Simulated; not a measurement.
# Be4Co3, a composed functional: a self-consistent calculation at fixed positions

Program: an electronic-structure code (development build), plane waves with its own PAW datasets. The cell is a crystal's, with a point defect. It was generated, and needn't be a real material.

## Input

Lengths are in Å, energies in eV and positions fractional. Keys for the starting density, mixing and convergence are left out.

```yaml
crystal:
  lattice:
    - [2.590609, 2.599791, -2.58004]
    - [-2.635497, 2.719015, 2.654375]
    - [2.536504, 0.014723, 2.540659]
  atoms:
    - { symbol: Be, position: [0.991729, 0.008167, 0.976267] }
    - { symbol: Be, position: [0.518846, 0.507543, 0.056124] }
    - { symbol: Be, position: [0.781699, 0.276729, 0.558194] }
    - { symbol: Be, position: [0.225707, 0.800522, 0.513441] }
    - { symbol: Co, position: [0.766767, 0.799552, 0.465322] }
    - { symbol: Co, position: [0.518475, 0.003928, 0.003917] }
    - { symbol: Co, position: [0.976304, 0.49387, 0.95986] }
kpoints:
  mp_grid: { grid: [4, 4, 5], shift: [0.5, 0.5, 0.5] }
magnetization:
  spin_polarized: false
scf:
  occupations: { method: gaussian, width: 0.0588 }
  lower_state_search: "off"
hamiltonian:
  pseudopotentials: { kind: paw }
  xc: { exchange: r2scan, correlation: pbe }
basis:
  ecutwfc: 500
```

## Result

- Free energy: -15763.8933 eV per cell, -2251.9848 eV per atom (its zero depends on the PAW datasets)
- Energy extrapolated to zero smearing: -15763.8882 eV per cell
- Valence electrons: 59
- k-points at the start of the run: 40
- Spin: not polarised

Electrons near each atom are the smooth valence density's integral over a sphere (radii in Å: Be 1.31, Co 1.39). The spheres may overlap, only waves up to 11 Å⁻¹ are summed, and the values aren't ionic charges.

| Atom | Electrons |
|---|---|
| Be 1 | 2.52 |
| Be 2 | 2.27 |
| Be 3 | 2.84 |
| Be 4 | 2.35 |
| Co 5 | 17.23 |
| Co 6 | 17.13 |
| Co 7 | 17.16 |

Long-wave Fourier components of the smooth valence density, as its integral over the cell times exp(-iG·r), in electrons:

| h k l | d, Å | Re | Im |
|---|---|---|---|
| 0 1 0 | 4.383 | 4.68 | 13.0 |
| 1 0 0 | 4.253 | 1.92 | 18.5 |
| 1 -1 0 | 3.697 | -13.9 | 2.21 |
| 0 0 1 | 3.590 | 13.6 | 0.41 |
| 0 1 1 | 2.788 | -0.44 | -16.0 |
| 0 1 -1 | 2.767 | -6.08 | -8.03 |
| 1 0 1 | 2.751 | 0.25 | -5.05 |
| 1 0 -1 | 2.736 | -3.87 | -11.6 |
| 1 1 0 | 2.658 | -32.4 | 3.94 |
| 1 -1 -1 | 2.577 | -33.3 | 3.07 |
| 1 -1 1 | 2.574 | -31.5 | -7.70 |
| 1 -2 0 | 2.264 | 5.14 | -7.62 |
| 2 -1 0 | 2.209 | -0.98 | 5.36 |
| 0 2 0 | 2.192 | 12.1 | 6.48 |

This state isn't known to be the ground state.
